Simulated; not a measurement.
# Cs2I2O6, r2SCAN: a self-consistent calculation at fixed positions

Program: an electronic-structure code (development build), plane waves with its own PAW datasets. The cell is disordered. It was generated, and needn't be a real material.

## Input

Lengths are in Å, energies in eV and positions fractional. Keys for the starting density, mixing and convergence are left out.

```yaml
crystal:
  lattice:
    - [5.940841, 1.555868, -0.071054]
    - [1.091736, 6.254058, 1.002973]
    - [0.113082, 0.585495, 6.631426]
  atoms:
    - { symbol: Cs, position: [0.703956, 0.79752, 0.019243] }
    - { symbol: Cs, position: [0.032346, 0.327645, 0.605309] }
    - { symbol: I, position: [0.43388, 0.546852, 0.741919] }
    - { symbol: I, position: [0.119876, 0.109757, 0.155581] }
    - { symbol: O, position: [0.618503, 0.824197, 0.512572] }
    - { symbol: O, position: [0.520551, 0.542516, 0.390265] }
    - { symbol: O, position: [0.031391, 0.838235, 0.67] }
    - { symbol: O, position: [0.253176, 0.60499, 0.058533] }
    - { symbol: O, position: [0.116877, 0.771996, 0.405946] }
    - { symbol: O, position: [0.709572, 0.271742, 0.027869] }
kpoints:
  mp_grid: { grid: [3, 3, 3], shift: [0.0, 0.0, 0.5] }
magnetization:
  spin_polarized: false
scf:
  occupations: { method: fermi_dirac }
  lower_state_search: "off"
hamiltonian:
  pseudopotentials: { kind: paw }
  xc: r2scan
basis:
  ecutwfc: 500
```

## Result

- Free energy: -29818.6935 eV per cell, -2981.8693 eV per atom (its zero depends on the PAW datasets)
- Energy extrapolated to zero smearing: -29818.5187 eV per cell
- Valence electrons: 88
- k-points at the start of the run: 14
- Spin: not polarised

Electrons near each atom are the smooth valence density's integral over a sphere (radii in Å: Cs 1.40, I 1.40, O 0.95). The spheres may overlap, only waves up to 11 Å⁻¹ are summed, and the values aren't ionic charges.

| Atom | Electrons |
|---|---|
| Cs 1 | 6.70 |
| Cs 2 | 6.71 |
| I 3 | 14.71 |
| I 4 | 14.82 |
| O 5 | 5.25 |
| O 6 | 5.27 |
| O 7 | 5.30 |
| O 8 | 5.30 |
| O 9 | 5.26 |
| O 10 | 5.36 |

Long-wave Fourier components of the smooth valence density, as the integral over the cell of the density times exp(-iG·r), in electrons:

| h k l | d, Å | Re | Im |
|---|---|---|---|
| 0 0 1 | 6.435 | 2.35 | 1.29 |
| 0 1 0 | 5.671 | -8.01 | 10.1 |
| 1 0 0 | 5.586 | 0.15 | -11.0 |
| 1 1 0 | 5.203 | 22.2 | -8.18 |
| 0 1 1 | 4.923 | -2.49 | -26.2 |
| 1 0 -1 | 4.401 | 3.95 | 10.8 |
| 1 1 1 | 4.399 | -8.39 | 4.43 |
| 1 0 1 | 4.057 | -1.37 | -9.86 |
| 0 1 -1 | 3.801 | 10.9 | 2.88 |
| 1 1 -1 | 3.766 | 12.4 | -5.58 |
| 1 -1 0 | 3.345 | 19.0 | 10.8 |
| 1 -1 -1 | 3.245 | 5.42 | 0.52 |
| 0 0 2 | 3.218 | 2.12 | -15.5 |
| 0 1 2 | 3.167 | -4.53 | -4.96 |

This state isn't known to be the ground state.
